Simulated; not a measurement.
# Mo2K4O8, PBE: a self-consistent calculation at fixed positions

Program: an electronic-structure code (development build), plane waves with its own PAW datasets. The cell is a slab in vacuum. It was generated, and needn't be a real material.

## Input

Lengths are in Å, energies in eV and positions fractional. Keys for the starting density, mixing and convergence are left out.

```yaml
crystal:
  lattice:
    - [6.112297, 0.0, 0.0]
    - [-3.05999, 6.208092, 0.0]
    - [0.0, 0.0, 19.587388]
  atoms:
    - { symbol: Mo, position: [0.244928, 0.984576, 0.095985] }
    - { symbol: Mo, position: [0.996868, 0.524277, 0.256115] }
    - { symbol: K, position: [0.916965, 0.33023, 0.087533] }
    - { symbol: K, position: [0.368555, 0.205799, 0.263699] }
    - { symbol: K, position: [0.58396, 0.667164, 0.098021] }
    - { symbol: K, position: [0.678347, 0.877583, 0.258564] }
    - { symbol: O, position: [0.370126, 0.229255, 0.039478] }
    - { symbol: O, position: [0.900877, 0.295085, 0.312853] }
    - { symbol: O, position: [0.122954, 0.746907, 0.053361] }
    - { symbol: O, position: [0.148654, 0.786552, 0.305553] }
    - { symbol: O, position: [0.487801, 0.021045, 0.147584] }
    - { symbol: O, position: [0.245613, 0.517897, 0.202189] }
    - { symbol: O, position: [0.77897, 0.517838, 0.197499] }
    - { symbol: O, position: [0.03178, 0.01502, 0.148283] }
kpoints:
  mp_grid: { grid: [4, 3, 1], shift: [0.0, 0.5, 0.0] }
magnetization:
  spin_polarized: false
scf:
  occupations: { method: fermi_dirac }
  lower_state_search: "off"
hamiltonian:
  pseudopotentials: { kind: paw }
  xc: pbe
basis:
  ecutwfc: 420
```

## Result

- Free energy: -20610.8355 eV per cell, -1472.2025 eV per atom (its zero depends on the PAW datasets)
- Energy extrapolated to zero smearing: -20610.8355 eV per cell
- Valence electrons: 112
- k-points at the start of the run: 7
- Spin: not polarised

Electrons near each atom are the smooth valence density's integral over a sphere (radii in Å: Mo 1.40, K 1.40, O 0.95). The spheres may overlap, only waves up to 11 Å⁻¹ are summed, and the values aren't ionic charges.

| Atom | Electrons |
|---|---|
| Mo 1 | 14.72 |
| Mo 2 | 13.92 |
| K 3 | 7.83 |
| K 4 | 7.83 |
| K 5 | 7.82 |
| K 6 | 7.81 |
| O 7 | 5.59 |
| O 8 | 5.64 |
| O 9 | 5.80 |
| O 10 | 5.58 |
| O 11 | 5.79 |
| O 12 | 5.62 |
| O 13 | 5.74 |
| O 14 | 5.76 |

Long-wave Fourier components of the smooth valence density, as its integral over the cell times exp(-iG·r), in electrons:

| h k l | d, Å | Re | Im |
|---|---|---|---|
| 0 0 1 | 19.587 | 42.2 | -84.3 |
| 0 0 2 | 9.794 | -29.9 | -40.8 |
| 0 0 3 | 6.529 | -3.60 | -0.76 |
| 0 1 0 | 6.208 | 0.55 | 0.84 |
| 0 1 1 | 5.918 | 8.88 | 3.76 |
| 0 1 -1 | 5.918 | 5.76 | -2.75 |
| 1 -1 0 | 5.485 | -15.3 | -16.1 |
| 1 0 0 | 5.482 | 12.8 | -13.7 |
| 1 -1 1 | 5.282 | -6.29 | 2.05 |
| 1 -1 -1 | 5.282 | 9.62 | -25.8 |
| 1 0 1 | 5.280 | -7.85 | -23.1 |
| 1 0 -1 | 5.280 | 3.90 | 0.50 |
| 0 1 2 | 5.243 | 13.7 | -10.2 |
| 0 1 -2 | 5.243 | 8.96 | 6.50 |

This state isn't known to be the ground state.
